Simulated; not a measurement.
# Tl4V2O7, PBEsol: a self-consistent calculation at fixed positions

Program: an electronic-structure code (development build), plane waves with its own PAW datasets. The cell matches entry 1546430 of the Crystallography Open Database, at 0.981 times its volume per atom.

## Input

Lengths are in Å, energies in eV and positions fractional. Keys for the starting density, mixing and convergence are left out.

```yaml
crystal:
  lattice:
    - [2.950565, 5.110526, 0.0]
    - [-2.950565, 5.110526, 0.0]
    - [0.0, 0.0, 7.683153]
  atoms:
    - { symbol: Tl, position: [0.33333, 0.33334, 0.5837] }
    - { symbol: Tl, position: [0.66667, 0.66666, 0.4163] }
    - { symbol: Tl, position: [0.33333, 0.33334, 0.0826] }
    - { symbol: Tl, position: [0.66667, 0.66666, 0.9174] }
    - { symbol: V, position: [0.0, 0.0, 0.2677] }
    - { symbol: V, position: [0.0, 0.0, 0.7323] }
    - { symbol: O, position: [0.0, 0.0, 0.5] }
    - { symbol: O, position: [0.1568, 0.6864, 0.7991] }
    - { symbol: O, position: [0.1568, 0.1568, 0.7991] }
    - { symbol: O, position: [0.6864, 0.1568, 0.7991] }
    - { symbol: O, position: [0.8432, 0.3136, 0.2009] }
    - { symbol: O, position: [0.3136, 0.8432, 0.2009] }
    - { symbol: O, position: [0.8432, 0.8432, 0.2009] }
kpoints:
  mp_grid: { grid: [4, 4, 3], shift: [0.0, 0.0, 0.5] }
magnetization:
  spin_polarized: false
scf:
  occupations: { method: fermi_dirac }
  lower_state_search: "off"
hamiltonian:
  pseudopotentials: { kind: paw }
  xc: pbesol
basis:
  ecutwfc: 420
```

## Result

- Free energy: -54883.4750 eV per cell, -4221.8058 eV per atom (its zero depends on the PAW datasets)
- Energy extrapolated to zero smearing: -54883.4750 eV per cell
- Valence electrons: 120
- k-points at the start of the run: 9
- Spin: not polarised

Electrons near each atom are the smooth valence density's integral over a sphere (radii in Å: Tl 1.40, V 1.40, O 0.95). The spheres may overlap, only waves up to 11 Å⁻¹ are summed, and the values aren't ionic charges.

| Atom | Electrons |
|---|---|
| Tl 1 | 11.19 |
| Tl 2 | 11.19 |
| Tl 3 | 11.11 |
| Tl 4 | 11.11 |
| V 5 | 14.93 |
| V 6 | 14.93 |
| O 7 | 5.75 |
| O 8 | 5.67 |
| O 9 | 5.67 |
| O 10 | 5.67 |
| O 11 | 5.67 |
| O 12 | 5.67 |
| O 13 | 5.67 |

Long-wave Fourier components of the smooth valence density, as its integral over the cell times exp(-iG·r), in electrons:

| h k l | d, Å | Re | Im |
|---|---|---|---|
| 0 0 1 | 7.683 | 2.26 | 0.00 |
| 1 1 0 | 5.111 | 14.5 | 0.00 |
| 0 1 0 | 5.111 | 14.5 | 0.00 |
| 1 0 0 | 5.111 | 14.5 | 0.00 |
| 1 1 1 | 4.255 | -12.6 | 0.00 |
| 1 1 -1 | 4.255 | 2.29 | 0.00 |
| 0 1 1 | 4.255 | 2.29 | 0.00 |
| 0 1 -1 | 4.255 | -12.6 | 0.00 |
| 1 0 1 | 4.255 | 2.29 | 0.00 |
| 1 0 -1 | 4.255 | -12.6 | 0.00 |
| 0 0 2 | 3.842 | -21.0 | 0.00 |
| 1 1 2 | 3.071 | -6.91 | 0.00 |
| 1 1 -2 | 3.071 | -41.5 | 0.00 |
| 0 1 2 | 3.071 | -41.5 | 0.00 |

This state isn't known to be the ground state.
